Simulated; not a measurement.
# CrK3O8, PBE: a self-consistent calculation at fixed positions

Program: an electronic-structure code (development build), plane waves with its own PAW datasets. The cell is a slab in vacuum. It was generated, and needn't be a real material.

## Input

Lengths are in Å, energies in eV and positions fractional. Keys for the starting density, mixing and convergence are left out.

```yaml
crystal:
  lattice:
    - [10.154014, 0.0, 0.0]
    - [0.657081, 6.008305, 0.0]
    - [0.0, 0.0, 19.31037497]
  atoms:
    - { symbol: Cr, position: [0.929016, 0.956868, 0.44579695] }
    - { symbol: K, position: [0.190916, 0.2838, 0.51672913] }
    - { symbol: K, position: [0.563061, 0.137497, 0.4805874] }
    - { symbol: K, position: [0.81854, 0.468873, 0.5569931] }
    - { symbol: O, position: [0.966834, 0.080484, 0.53114701] }
    - { symbol: O, position: [0.280033, 0.696728, 0.54540583] }
    - { symbol: O, position: [0.597122, 0.777403, 0.55813839] }
    - { symbol: O, position: [0.912926, 0.649896, 0.44017789] }
    - { symbol: O, position: [0.844539, 0.991816, 0.54052007] }
    - { symbol: O, position: [0.335215, 0.910663, 0.55982212] }
    - { symbol: O, position: [0.549889, 0.631098, 0.50444753] }
    - { symbol: O, position: [0.03122, 0.671095, 0.47568494] }
kpoints:
  mp_grid: { grid: [2, 3, 1], shift: [0.0, 0.0, 0.0] }
magnetization:
  spin_polarized: false
scf:
  occupations: { method: fermi_dirac, width: 0.0282 }
  lower_state_search: "off"
hamiltonian:
  pseudopotentials: { kind: paw }
  xc: pbe
efield:
  axis: 3
  dipole_correction: true
basis:
  ecutwfc: 420
```

## Result

- Free energy: -12513.9242 eV per cell, -1042.8270 eV per atom (its zero depends on the PAW datasets)
- Energy extrapolated to zero smearing: -12513.8821 eV per cell
- Valence electrons: 89
- k-points at the start of the run: 4
- Spin: not polarised

Electrons near each atom are the smooth valence density's integral over a sphere (radii in Å: Cr 1.40, K 1.40, O 0.95). The spheres may overlap, only waves up to 11 Å⁻¹ are summed, and the values aren't ionic charges.

| Atom | Electrons |
|---|---|
| Cr 1 | 13.85 |
| K 2 | 7.81 |
| K 3 | 7.80 |
| K 4 | 7.82 |
| O 5 | 5.74 |
| O 6 | 5.42 |
| O 7 | 5.48 |
| O 8 | 5.73 |
| O 9 | 5.66 |
| O 10 | 5.44 |
| O 11 | 5.48 |
| O 12 | 5.68 |

Long-wave Fourier components of the smooth valence density, as its integral over the cell times exp(-iG·r), in electrons:

| h k l | d, Å | Re | Im |
|---|---|---|---|
| 0 0 1 | 19.310 | -84.7 | 4.17 |
| 1 0 0 | 10.094 | 16.0 | 11.0 |
| 0 0 2 | 9.655 | 72.6 | -7.74 |
| 1 0 1 | 8.945 | -12.7 | -15.9 |
| 1 0 -1 | 8.945 | -17.3 | -4.37 |
| 1 0 2 | 6.977 | 7.85 | 17.9 |
| 1 0 -2 | 6.977 | 16.2 | -2.63 |
| 0 0 3 | 6.437 | -55.2 | 10.2 |
| 0 1 0 | 6.008 | 12.4 | 14.5 |
| 0 1 1 | 5.737 | -11.9 | -14.8 |
| 0 1 -1 | 5.737 | -11.5 | -11.7 |
| 1 1 0 | 5.429 | 3.64 | 3.28 |
| 1 0 3 | 5.427 | -2.32 | -16.9 |
| 1 0 -3 | 5.427 | -13.2 | 8.57 |

This state isn't known to be the ground state.
